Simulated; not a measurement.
# LaSe, a composed functional: a self-consistent calculation at fixed positions

Program: an electronic-structure code (development build), plane waves with its own PAW datasets. The cell is a known structure type with other elements put in, then strained and with its atoms displaced. It was generated, and needn't be a real material.

## Input

Lengths are in Å, energies in eV and positions fractional. Keys for the starting density, mixing and convergence are left out.

```yaml
crystal:
  lattice:
    - [-0.000108, 3.027961, 3.032319]
    - [3.038437, -0.001692, 3.033903]
    - [3.035793, 3.026901, 0.000952]
  atoms:
    - { symbol: La, position: [0.929972, 0.978947, 0.131467] }
    - { symbol: Se, position: [0.624562, 0.470076, 0.476909] }
kpoints:
  mp_grid: { grid: [3, 3, 3], shift: [0, 0, 0] }
magnetization:
  spin_polarized: false
scf:
  occupations: { method: fermi_dirac }
hamiltonian:
  pseudopotentials: { kind: paw }
  xc:
    exchange: pbe
    correlation: pbe
    exx: { coeff: 0.384, omega: 0.27 }
basis:
  ecutwfc: 420
```

## Result

The hybrid ran on the mesh above. Its free energy and density were then corrected to a 5×5×5 mesh, by adding the change that a PBE run showed between the two meshes.

- Free energy: -11730.9989 eV per cell, -5865.4994 eV per atom (its zero depends on the PAW datasets)
- Valence electrons: 27
- k-points at the start of the run: 14
- Spin: not polarised

Electrons near each atom are the smooth valence density's integral over a sphere (radii in Å: La 1.40, Se 1.40). The spheres may overlap, only waves up to 11 Å⁻¹ are summed, and the values aren't ionic charges.

| Atom | Electrons |
|---|---|
| La 1 | 8.39 |
| Se 2 | 15.40 |

Long-wave Fourier components of the smooth valence density, as its integral over the cell times exp(-iG·r), in electrons:

| h k l | d, Å | Re | Im |
|---|---|---|---|
| 0 1 0 | 3.504 | -6.81 | -1.59 |
| 1 0 0 | 3.502 | -3.90 | 10.7 |
| 1 1 1 | 3.502 | -5.94 | 3.97 |
| 0 0 1 | 3.500 | -8.46 | -5.51 |
| 0 1 1 | 3.037 | 13.5 | 1.02 |
| 1 1 0 | 3.033 | 12.5 | -4.00 |
| 1 0 1 | 3.028 | 12.6 | -8.08 |
| 1 2 1 | 2.147 | 9.68 | -2.35 |
| 1 -1 0 | 2.145 | 6.43 | -6.35 |
| 1 0 -1 | 2.145 | 5.53 | -4.96 |
| 1 1 2 | 2.143 | 8.80 | -4.08 |
| 0 1 -1 | 2.143 | 9.34 | 1.81 |
| 2 1 1 | 2.143 | 4.51 | -7.53 |
| 0 2 1 | 1.832 | -5.26 | -3.98 |

This state isn't known to be the ground state.
